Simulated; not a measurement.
# Ge2PrPt2, r2SCAN: a self-consistent calculation at fixed positions

Program: an electronic-structure code (development build), plane waves with its own PAW datasets. The cell is a known structure type with other elements put in, at an estimated volume. It was generated, and needn't be a real material.

## Input

Lengths are in Å, energies in eV and positions fractional. Keys for the starting density, mixing and convergence are left out.

```yaml
crystal:
  lattice:
    - [0.0, 4.171732, 0.0]
    - [4.171732, 0.0, 0.0]
    - [2.085866, 2.085866, -5.251131]
  atoms:
    - { symbol: Ge, position: [0.372, 0.372, 0.256] }
    - { symbol: Ge, position: [0.628, 0.628, 0.744] }
    - { symbol: Pr, position: [0.0, 0.0, 0.0] }
    - { symbol: Pt, position: [0.75, 0.25, 0.5] }
    - { symbol: Pt, position: [0.25, 0.75, 0.5] }
kpoints:
  mp_grid: { grid: [5, 5, 4], shift: [0.0, 0.0, 0.5] }
magnetization:
  spin_polarized: false
scf:
  occupations: { method: gaussian, width: 0.0362 }
  lower_state_search: standard
hamiltonian:
  pseudopotentials: { kind: paw }
  xc: r2scan
basis:
  ecutwfc: 500
```

## Result

- Free energy: -40630.7187 eV per cell, -8126.1437 eV per atom (its zero depends on the PAW datasets)
- Energy extrapolated to zero smearing: -40630.7119 eV per cell
- Valence electrons: 77
- k-points at the start of the run: 30
- Spin: not polarised

Electrons near each atom are the smooth valence density's integral over a sphere (radii in Å: Ge 1.40, Pr 1.40, Pt 1.40). The spheres may overlap, only waves up to 11 Å⁻¹ are summed, and the values aren't ionic charges.

| Atom | Electrons |
|---|---|
| Ge 1 | 13.49 |
| Ge 2 | 13.49 |
| Pr 3 | 10.37 |
| Pt 4 | 17.33 |
| Pt 5 | 17.33 |

Long-wave Fourier components of the smooth valence density, as the integral over the cell of the density times exp(-iG·r), in electrons:

| h k l | d, Å | Re | Im |
|---|---|---|---|
| 0 0 1 | 5.251 | -21.7 | 0.00 |
| 0 1 0 | 3.877 | -7.71 | 0.00 |
| 0 1 1 | 3.877 | -7.71 | 0.00 |
| 1 0 0 | 3.877 | -7.71 | 0.00 |
| 1 0 1 | 3.877 | -7.71 | 0.00 |
| 1 1 1 | 2.950 | 3.02 | 0.00 |
| 1 -1 0 | 2.950 | 3.03 | 0.00 |
| 0 1 2 | 2.682 | 18.1 | 0.00 |
| 0 1 -1 | 2.682 | 18.1 | 0.00 |
| 1 0 2 | 2.682 | 18.1 | 0.00 |
| 1 0 -1 | 2.682 | 18.1 | 0.00 |
| 0 0 2 | 2.626 | 5.48 | 0.00 |
| 1 1 0 | 2.572 | 22.1 | 0.00 |
| 1 1 2 | 2.572 | 22.2 | 0.00 |

This state isn't known to be the ground state. Spin polarisation was switched off, and a magnetic state may lie much lower.
